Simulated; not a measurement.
# Ga2TmRu, r2SCAN: a self-consistent calculation at fixed positions

Program: an electronic-structure code (development build), plane waves with its own PAW datasets. The cell is a known structure type with other elements put in, then strained and with its atoms displaced. It was generated, and needn't be a real material.

## Input

Lengths are in Å, energies in eV and positions fractional. Keys for the starting density, mixing and convergence are left out.

```yaml
crystal:
  lattice:
    - [-0.000902, 3.300246, 3.309916]
    - [3.306814, 0.026789, 3.282224]
    - [3.310565, 3.276307, 0.023038]
  atoms:
    - { symbol: Ga, position: [0.258129, 0.275822, 0.192774] }
    - { symbol: Ga, position: [0.690159, 0.76477, 0.765576] }
    - { symbol: Tm, position: [0.58358, 0.489136, 0.436698] }
    - { symbol: Ru, position: [0.960097, 0.010947, 0.964952] }
kpoints:
  mp_grid: { grid: [5, 5, 5], shift: [0.0, 0.0, 0.5] }
magnetization:
  spin_polarized: false
scf:
  occupations: { method: fermi_dirac }
  lower_state_search: standard
hamiltonian:
  pseudopotentials: { kind: paw }
  xc: r2scan
basis:
  ecutwfc: 500
```

## Result

- Free energy: -26393.9876 eV per cell, -6598.4969 eV per atom (its zero depends on the PAW datasets)
- Energy extrapolated to zero smearing: -26393.8212 eV per cell
- Valence electrons: 65
- k-points at the start of the run: 63
- Spin: not polarised

Electrons near each atom are the smooth valence density's integral over a sphere (radii in Å: Ga 1.40, Tm 1.40, Ru 1.40). The spheres may overlap, only waves up to 11 Å⁻¹ are summed, and the values aren't ionic charges.

| Atom | Electrons |
|---|---|
| Ga 1 | 12.17 |
| Ga 2 | 12.17 |
| Tm 3 | 21.14 |
| Ru 4 | 15.01 |

Long-wave Fourier components of the smooth valence density, as its integral over the cell times exp(-iG·r), in electrons:

| h k l | d, Å | Re | Im |
|---|---|---|---|
| 1 0 0 | 3.819 | -8.35 | 11.2 |
| 1 1 1 | 3.817 | -6.67 | 5.74 |
| 0 0 1 | 3.781 | -0.45 | -3.76 |
| 0 1 0 | 3.776 | -6.83 | -1.93 |
| 0 1 1 | 3.309 | 6.47 | 9.04 |
| 1 1 0 | 3.284 | 6.66 | -6.10 |
| 1 0 1 | 3.275 | 7.47 | -2.89 |
| 2 1 1 | 2.337 | 31.1 | 1.95 |
| 1 0 -1 | 2.333 | 29.2 | -9.87 |
| 1 2 1 | 2.329 | 35.5 | 3.08 |
| 1 1 2 | 2.329 | 32.8 | 13.0 |
| 1 -1 0 | 2.327 | 32.4 | -0.78 |
| 0 1 -1 | 2.301 | 33.5 | -10.0 |
| 1 -1 -1 | 1.995 | 4.69 | 11.1 |

This state isn't known to be the ground state.
